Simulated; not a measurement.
# LiMnO2, PBE with spin-orbit coupling: a self-consistent calculation at fixed positions

Program: an electronic-structure code (development build), plane waves with its own PAW datasets. The cell is a known structure type with other elements put in, at an estimated volume. It was generated, and needn't be a real material.

## Input

Lengths are in Å, energies in eV and positions fractional. Keys for the starting density, mixing and convergence are left out.

```yaml
crystal:
  lattice:
    - [1.379088, 2.38865, 0.0]
    - [-1.379088, 2.38865, 0.0]
    - [0.0, -1.59243, 4.667388]
  atoms:
    - { symbol: Li, position: [0.0, 0.0, 0.0] }
    - { symbol: Mn, position: [0.5, 0.5, 0.5], spin: 4.5, spin_axis: [0.5, 0.86603, 0.0] }
    - { symbol: O, position: [0.2375, 0.2375, 0.7125] }
    - { symbol: O, position: [0.7625, 0.7625, 0.2875] }
kpoints:
  mp_grid: { grid: [8, 8, 4], shift: [0.5, 0.5, 0.0] }
magnetization:
  noncollinear: true
  spin_orbit: true
scf:
  occupations: { method: fermi_dirac }
hamiltonian:
  pseudopotentials: { kind: paw_fr }
  xc: pbe
basis:
  ecutwfc: 420
```

## Result

- Free energy: -5240.4341 eV per cell, -1310.1085 eV per atom (its zero depends on the PAW datasets)
- Energy extrapolated to zero smearing: -5240.4145 eV per cell
- Valence electrons: 30
- k-points at the start of the run: 128
- Spin: spinor wavefunctions
- Total spin moment of the cell: about (1.0, 1.7, 0.0) μB

Electrons near each atom are the smooth valence density's integral over a sphere (radii in Å: Li 1.40, Mn 1.40, O 0.95). The spheres may overlap, only waves up to 11 Å⁻¹ are summed, and the values aren't ionic charges. The spin moments are the program's own, under a smooth weight round each atom that overlaps its neighbours', so an atom can show some of a neighbour's spin and they needn't add up to the total.

| Atom | Electrons | Spin moment (x, y, z), μB |
|---|---|---|
| Li 1 | 3.57 | 0.01, 0.01, 0.00 |
| Mn 2 | 16.53 | 0.89, 1.55, 0.00 |
| O 3 | 5.86 | 0.19, 0.33, 0.00 |
| O 4 | 5.86 | 0.19, 0.33, 0.00 |

Long-wave Fourier components of the smooth valence density, as its integral over the cell times exp(-iG·r), in electrons:

| h k l | d, Å | Re | Im |
|---|---|---|---|
| 0 0 1 | 4.667 | -12.7 | 0.00 |
| 0 1 0 | 2.355 | -6.54 | 0.00 |
| 1 0 0 | 2.355 | -6.54 | 0.00 |
| 1 1 -1 | 2.355 | -6.54 | 0.00 |
| 0 0 2 | 2.334 | 3.74 | 0.00 |
| 1 1 0 | 2.261 | 3.06 | 0.00 |
| 0 1 -1 | 2.261 | 3.06 | 0.00 |
| 1 0 -1 | 2.261 | 3.06 | 0.00 |
| 0 1 1 | 1.973 | 14.6 | 0.00 |
| 1 0 1 | 1.973 | 14.6 | 0.00 |
| 1 1 -2 | 1.973 | 14.6 | 0.00 |
| 1 1 1 | 1.817 | -3.36 | 0.00 |
| 0 1 -2 | 1.817 | -3.36 | 0.00 |
| 1 0 -2 | 1.817 | -3.36 | 0.00 |

This state isn't known to be the ground state.
